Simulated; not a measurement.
# LuSe2Co, HSE06: a self-consistent calculation at fixed positions

Program: an electronic-structure code (development build), plane waves with its own PAW datasets. The cell is a known structure type with other elements put in, then strained and with its atoms displaced. It was generated, and needn't be a real material.

## Input

Lengths are in Å, energies in eV and positions fractional. Keys for the starting density, mixing and convergence are left out.

```yaml
crystal:
  lattice:
    - [1.864347, 3.308519, -0.013943]
    - [-1.824362, 3.285433, -0.04975]
    - [0.054972, -2.268128, 7.281898]
  atoms:
    - { symbol: Lu, position: [0.563006, 0.519687, 0.523685] }
    - { symbol: Se, position: [0.26144, 0.217478, 0.698759] }
    - { symbol: Se, position: [0.729075, 0.794115, 0.294495] }
    - { symbol: Co, position: [0.92966, 0.00528, 0.003596], spin: 3.0 }
kpoints:
  mp_grid: { grid: [6, 6, 3], shift: [0, 0, 0] }
magnetization:
  spin_polarized: true
scf:
  occupations: { method: fermi_dirac }
hamiltonian:
  pseudopotentials: { kind: paw }
  xc: hse06
basis:
  ecutwfc: 420
```

## Result

- Free energy: -30800.3500 eV per cell, -7700.0875 eV per atom (its zero depends on the PAW datasets)
- Energy extrapolated to zero smearing: -30800.3500 eV per cell
- Valence electrons: 74
- k-points at the start of the run: 56
- Spin: collinear
- Total spin moment of the cell: about 2.0 μB

Electrons near each atom are the smooth valence density's integral over a sphere (radii in Å: Lu 1.40, Se 1.40, Co 1.39). The spheres may overlap, only waves up to 11 Å⁻¹ are summed, and the values aren't ionic charges. The spin moments are the program's own, from other spheres that don't overlap.

| Atom | Electrons | Spin moment, μB |
|---|---|---|
| Lu 1 | 23.29 | 0.00 |
| Se 2 | 15.47 | 0.01 |
| Se 3 | 15.22 | 0.01 |
| Co 4 | 15.79 | 1.98 |

Long-wave Fourier components of the smooth valence density, as its integral over the cell times exp(-iG·r), in electrons:

| h k l | d, Å | Re | Im |
|---|---|---|---|
| 0 0 1 | 7.259 | -15.6 | 2.80 |
| 0 0 2 | 3.629 | 11.6 | -7.04 |
| 1 1 -1 | 3.269 | -1.21 | 12.0 |
| 1 0 0 | 3.204 | -7.06 | 12.4 |
| 0 1 0 | 3.155 | 0.73 | 1.54 |
| 1 1 0 | 3.138 | 4.79 | -3.51 |
| 1 0 -1 | 3.096 | 7.87 | 1.29 |
| 0 1 -1 | 3.094 | 8.03 | 1.58 |
| 1 1 -2 | 2.844 | 46.1 | 0.79 |
| 1 0 1 | 2.791 | 45.5 | -2.51 |
| 0 1 1 | 2.729 | 45.0 | -5.26 |
| 0 1 -2 | 2.612 | 3.24 | -3.12 |
| 1 1 1 | 2.604 | 7.00 | 14.3 |
| 1 0 -2 | 2.588 | 7.49 | 6.91 |

This state isn't known to be the ground state.
